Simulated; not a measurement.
# O6W2, r2SCAN: a self-consistent calculation at fixed positions

Program: an electronic-structure code (development build), plane waves with its own PAW datasets. The cell matches entry 1521534 of the Crystallography Open Database, at 1.000 times its volume per atom.

## Input

Lengths are in Å, energies in eV and positions fractional. Keys for the starting density, mixing and convergence are left out.

```yaml
crystal:
  lattice:
    - [5.558, 0.0, 0.0]
    - [0.0, 5.558, 0.0]
    - [0.0, 0.0, 3.745]
  atoms:
    - { symbol: O, position: [0.25, 0.25, 0.478] }
    - { symbol: O, position: [0.75, 0.75, 0.522] }
    - { symbol: W, position: [0.25, 0.25, 0.9271], spin: 1.0 }
    - { symbol: W, position: [0.75, 0.75, 0.0729], spin: 1.0 }
    - { symbol: O, position: [0.0, 0.0, 0.0] }
    - { symbol: O, position: [0.5, 0.0, 0.0] }
    - { symbol: O, position: [0.5, 0.5, 0.0] }
    - { symbol: O, position: [0.0, 0.5, 0.0] }
kpoints:
  mp_grid: { grid: [3, 3, 5], shift: [0.5, 0.5, 0.0] }
magnetization:
  spin_polarized: true
scf:
  occupations: { method: fermi_dirac }
hamiltonian:
  pseudopotentials: { kind: paw }
  xc: r2scan
basis:
  ecutwfc: 500
```

## Result

- Free energy: -24207.6581 eV per cell, -3025.9573 eV per atom (its zero depends on the PAW datasets)
- Energy extrapolated to zero smearing: -24207.6580 eV per cell
- Valence electrons: 64
- k-points at the start of the run: 9
- Spin: collinear, with every site's spin moment under 0.01 μB

Electrons near each atom are the smooth valence density's integral over a sphere (radii in Å: O 0.95, W 1.40). The spheres may overlap, only waves up to 11 Å⁻¹ are summed, and the values aren't ionic charges.

| Atom | Electrons |
|---|---|
| O 1 | 5.95 |
| O 2 | 5.95 |
| W 3 | 13.38 |
| W 4 | 13.38 |
| O 5 | 5.73 |
| O 6 | 5.73 |
| O 7 | 5.73 |
| O 8 | 5.73 |

Long-wave Fourier components of the smooth valence density, as its integral over the cell times exp(-iG·r), in electrons:

| h k l | d, Å | Re | Im |
|---|---|---|---|
| 1 1 0 | 3.930 | -27.9 | 0.00 |
| 1 -1 0 | 3.930 | 27.9 | 0.00 |
| 0 0 1 | 3.745 | 25.6 | 0.00 |
| 0 1 1 | 3.106 | 5.29 | 0.00 |
| 0 1 -1 | 3.106 | -5.29 | 0.00 |
| 1 0 1 | 3.106 | 5.29 | 0.00 |
| 1 0 -1 | 3.106 | -5.29 | 0.00 |
| 0 2 0 | 2.779 | -4.39 | 0.00 |
| 2 0 0 | 2.779 | -4.39 | 0.00 |
| 1 1 1 | 2.711 | -2.93 | 0.00 |
| 1 1 -1 | 2.711 | -2.93 | 0.00 |
| 1 -1 1 | 2.711 | 2.93 | 0.00 |
| 1 -1 -1 | 2.711 | 2.93 | 0.00 |
| 0 2 1 | 2.232 | 12.2 | 0.00 |

This state isn't known to be the ground state.
